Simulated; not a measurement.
# PtCoF6, r2SCAN +U: a self-consistent calculation at fixed positions

Program: an electronic-structure code (development build), plane waves with its own PAW datasets. The cell is strained, with displaced atoms. It was generated, and needn't be a real material.

## Input

Lengths are in Å, energies in eV and positions fractional. Keys for the starting density, mixing and convergence are left out.

```yaml
crystal:
  lattice:
    - [4.902697, 0.229789, 0.057395]
    - [-2.252346, 4.130886, -0.104246]
    - [-0.079827, -2.910832, 4.91847]
  atoms:
    - { symbol: Pt, position: [0.008123, 0.012163, 0.997476] }
    - { symbol: Co, position: [0.496997, 0.011721, 0.490291] }
    - { symbol: F, position: [0.240808, 0.873551, 0.709838] }
    - { symbol: F, position: [0.898441, 0.204333, 0.801418] }
    - { symbol: F, position: [0.59095, 0.497401, 0.747282] }
    - { symbol: F, position: [0.785232, 0.096107, 0.242932] }
    - { symbol: F, position: [0.157579, 0.940508, 0.250736] }
    - { symbol: F, position: [0.395607, 0.449555, 0.21715] }
kpoints:
  mp_grid: { grid: [4, 5, 4], shift: [0.5, 0.5, 0.0] }
magnetization:
  spin_polarized: true
scf:
  occupations: { method: fermi_dirac, width: 0.0122 }
hamiltonian:
  pseudopotentials: { kind: paw }
  xc: r2scan
  hubbard:
    projectors: all-electron-ortho-atomic
    sites: [{ species: Co, l: d, u_eff: 1.33 }]
basis:
  ecutwfc: 500
```

## Result

- Free energy: -22522.4478 eV per cell, -2815.3060 eV per atom (its zero depends on the PAW datasets)
- Energy extrapolated to zero smearing: -22522.4478 eV per cell
- Valence electrons: 77
- k-points at the start of the run: 40
- Spin: collinear
- Total spin moment of the cell: about 3.0 μB

Electrons near each atom are the smooth valence density's integral over a sphere (radii in Å: Pt 1.40, Co 1.39, F 0.96). The spheres may overlap, only waves up to 11 Å⁻¹ are summed, and the values aren't ionic charges. The spin moments are the program's own, from other spheres that don't overlap.

| Atom | Electrons | Spin moment, μB |
|---|---|---|
| Pt 1 | 17.83 | 0.03 |
| Co 2 | 16.54 | 2.54 |
| F 3 | 6.75 | 0.04 |
| F 4 | 6.76 | 0.03 |
| F 5 | 6.73 | 0.04 |
| F 6 | 6.84 | 0.01 |
| F 7 | 6.86 | 0.02 |
| F 8 | 6.77 | 0.02 |

Eigenvalues of the Hubbard occupation matrices (spin up; spin down):

- Co 2 3d: 0.98 0.98 1.00 1.00 1.00; 0.04 0.09 0.10 0.97 1.00

Long-wave Fourier components of the smooth valence density, as the integral over the cell of the density times exp(-iG·r), in electrons:

| h k l | d, Å | Re | Im |
|---|---|---|---|
| 0 0 1 | 4.865 | 1.54 | -0.95 |
| 1 0 0 | 4.230 | -0.77 | -3.03 |
| 0 1 -1 | 4.102 | -0.52 | 2.54 |
| 1 -1 0 | 3.881 | 2.61 | -1.43 |
| 1 0 -1 | 3.771 | 30.1 | 0.85 |
| 1 -1 1 | 3.612 | 30.4 | 0.82 |
| 0 1 0 | 3.604 | 30.0 | -6.50 |
| 1 0 1 | 2.818 | 19.3 | 2.38 |
| 0 1 -2 | 2.813 | 13.9 | -1.00 |
| 1 -1 -1 | 2.666 | 18.8 | 8.13 |
| 1 1 -1 | 2.548 | 8.18 | -2.87 |
| 2 -1 0 | 2.443 | -0.74 | 2.88 |
| 0 0 2 | 2.432 | -7.11 | -0.31 |
| 1 0 -2 | 2.430 | 2.68 | -1.99 |

This state isn't known to be the ground state.
